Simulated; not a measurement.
# HgRb2F6, a composed functional: a self-consistent calculation at fixed positions

Program: an electronic-structure code (development build), plane waves with its own PAW datasets. The cell is a known structure type with other elements put in, at an estimated volume. It was generated, and needn't be a real material.

## Input

Lengths are in Å, energies in eV and positions fractional. Keys for the starting density, mixing and convergence are left out.

```yaml
crystal:
  lattice:
    - [0.0, 4.389114, 4.389114]
    - [4.389114, 0.0, 4.389114]
    - [4.389114, 4.389114, 0.0]
  atoms:
    - { symbol: Hg, position: [0.0, 0.0, 0.0] }
    - { symbol: Rb, position: [0.25, 0.25, 0.25] }
    - { symbol: Rb, position: [0.75, 0.75, 0.75] }
    - { symbol: F, position: [0.798, 0.202, 0.202] }
    - { symbol: F, position: [0.202, 0.798, 0.202] }
    - { symbol: F, position: [0.202, 0.798, 0.798] }
    - { symbol: F, position: [0.798, 0.202, 0.798] }
    - { symbol: F, position: [0.202, 0.202, 0.798] }
    - { symbol: F, position: [0.798, 0.798, 0.202] }
kpoints:
  mp_grid: { grid: [4, 4, 4], shift: [0.0, 0.0, 0.0] }
magnetization:
  spin_polarized: false
scf:
  occupations: { method: gaussian, width: 0.0191 }
  lower_state_search: "off"
hamiltonian:
  pseudopotentials: { kind: paw }
  xc: { exchange: r2scan, correlation: pbe }
basis:
  ecutwfc: 500
```

## Result

- Free energy: -25233.0487 eV per cell, -2803.6721 eV per atom (its zero depends on the PAW datasets)
- Energy extrapolated to zero smearing: -25233.0470 eV per cell
- Valence electrons: 80
- k-points at the start of the run: 8
- Spin: not polarised

Electrons near each atom are the smooth valence density's integral over a sphere (radii in Å: Hg 1.40, Rb 1.40, F 0.96). The spheres may overlap, only waves up to 11 Å⁻¹ are summed, and the values aren't ionic charges.

| Atom | Electrons |
|---|---|
| Hg 1 | 21.69 |
| Rb 2 | 7.45 |
| Rb 3 | 7.45 |
| F 4 | 6.91 |
| F 5 | 6.91 |
| F 6 | 6.91 |
| F 7 | 6.91 |
| F 8 | 6.91 |
| F 9 | 6.91 |

Long-wave Fourier components of the smooth valence density, as its integral over the cell times exp(-iG·r), in electrons:

| h k l | d, Å | Re | Im |
|---|---|---|---|
| 0 0 1 | 5.068 | 27.9 | 0.00 |
| 0 1 0 | 5.068 | 27.9 | 0.00 |
| 1 0 0 | 5.068 | 27.9 | 0.00 |
| 1 1 1 | 5.068 | 27.9 | 0.00 |
| 0 1 1 | 4.389 | 18.5 | 0.00 |
| 1 0 1 | 4.389 | 18.5 | 0.00 |
| 1 1 0 | 4.389 | 18.5 | 0.00 |
| 0 1 -1 | 3.104 | 14.0 | 0.00 |
| 1 0 -1 | 3.104 | 14.0 | 0.00 |
| 1 1 2 | 3.104 | 14.0 | 0.00 |
| 1 -1 0 | 3.104 | 14.0 | 0.00 |
| 1 2 1 | 3.104 | 14.0 | 0.00 |
| 2 1 1 | 3.104 | 14.0 | 0.00 |
| 0 1 2 | 2.647 | 9.04 | 0.00 |

This state isn't known to be the ground state.
